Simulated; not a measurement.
# K2Cu2Se8, a composed functional: a self-consistent calculation at fixed positions

Program: an electronic-structure code (development build), plane waves with its own PAW datasets. The cell is a known structure type with other elements put in, then strained and with its atoms displaced. It was generated, and needn't be a real material.

## Input

Lengths are in Å, energies in eV and positions fractional. Keys for the starting density, mixing and convergence are left out.

```yaml
crystal:
  lattice:
    - [5.800293, -0.032297, -0.018852]
    - [-2.728211, 7.152114, 0.022691]
    - [-1.195629, -3.081877, 8.9783]
  atoms:
    - { symbol: K, position: [0.364996, 0.63646, 0.261682] }
    - { symbol: K, position: [0.625072, 0.35746, 0.742627] }
    - { symbol: Cu, position: [0.249852, 0.004507, 0.007299] }
    - { symbol: Cu, position: [0.741962, 0.987344, 0.983995] }
    - { symbol: Se, position: [0.01297, 0.091262, 0.818564] }
    - { symbol: Se, position: [0.987248, 0.923252, 0.184906] }
    - { symbol: Se, position: [0.67127, 0.280202, 0.138127] }
    - { symbol: Se, position: [0.321302, 0.716952, 0.859105] }
    - { symbol: Se, position: [0.081108, 0.184697, 0.369186] }
    - { symbol: Se, position: [0.911345, 0.816193, 0.630314] }
    - { symbol: Se, position: [0.743598, 0.248172, 0.359454] }
    - { symbol: Se, position: [0.257496, 0.757674, 0.649935] }
kpoints:
  mp_grid: { grid: [4, 3, 2], shift: [0.5, 0.0, 0.5] }
magnetization:
  spin_polarized: false
scf:
  occupations: { method: gaussian, width: 0.283 }
  lower_state_search: "off"
hamiltonian:
  pseudopotentials: { kind: paw }
  xc:
    exchange: { pbe: { weight: 1.0, kappa: 1.079, mu: 0.2613 } }
    correlation: pbesol
basis:
  ecutwfc: 420
```

## Result

- Free energy: -60418.4200 eV per cell, -5034.8683 eV per atom (its zero depends on the PAW datasets)
- Energy extrapolated to zero smearing: -60418.4198 eV per cell
- Valence electrons: 184
- k-points at the start of the run: 12
- Spin: not polarised

Electrons near each atom are the smooth valence density's integral over a sphere (radii in Å: K 1.40, Cu 1.40, Se 1.40). The spheres may overlap, only waves up to 11 Å⁻¹ are summed, and the values aren't ionic charges.

| Atom | Electrons |
|---|---|
| K 1 | 7.78 |
| K 2 | 7.78 |
| Cu 3 | 18.53 |
| Cu 4 | 18.55 |
| Se 5 | 15.20 |
| Se 6 | 15.30 |
| Se 7 | 15.23 |
| Se 8 | 15.37 |
| Se 9 | 15.43 |
| Se 10 | 15.29 |
| Se 11 | 15.36 |
| Se 12 | 15.44 |

Long-wave Fourier components of the smooth valence density, as its integral over the cell times exp(-iG·r), in electrons:

| h k l | d, Å | Re | Im |
|---|---|---|---|
| 0 0 1 | 8.980 | 28.2 | 1.55 |
| 0 1 0 | 6.753 | 58.1 | -0.54 |
| 0 1 -1 | 6.502 | 73.7 | -0.13 |
| 1 -1 0 | 5.338 | -2.64 | 0.96 |
| 1 0 0 | 5.248 | 27.4 | -0.05 |
| 1 0 -1 | 5.099 | -32.4 | -0.49 |
| 0 1 1 | 4.714 | -4.47 | 1.24 |
| 1 -1 1 | 4.609 | -2.64 | -1.02 |
| 1 -1 -1 | 4.569 | 0.69 | 0.79 |
| 0 0 2 | 4.490 | -11.1 | 2.83 |
| 0 1 -2 | 4.464 | -6.37 | -1.05 |
| 1 0 1 | 4.118 | 6.93 | -1.43 |
| 1 0 -2 | 3.910 | -16.8 | 0.86 |
| 1 1 -1 | 3.704 | 8.60 | 0.63 |

This state isn't known to be the ground state.
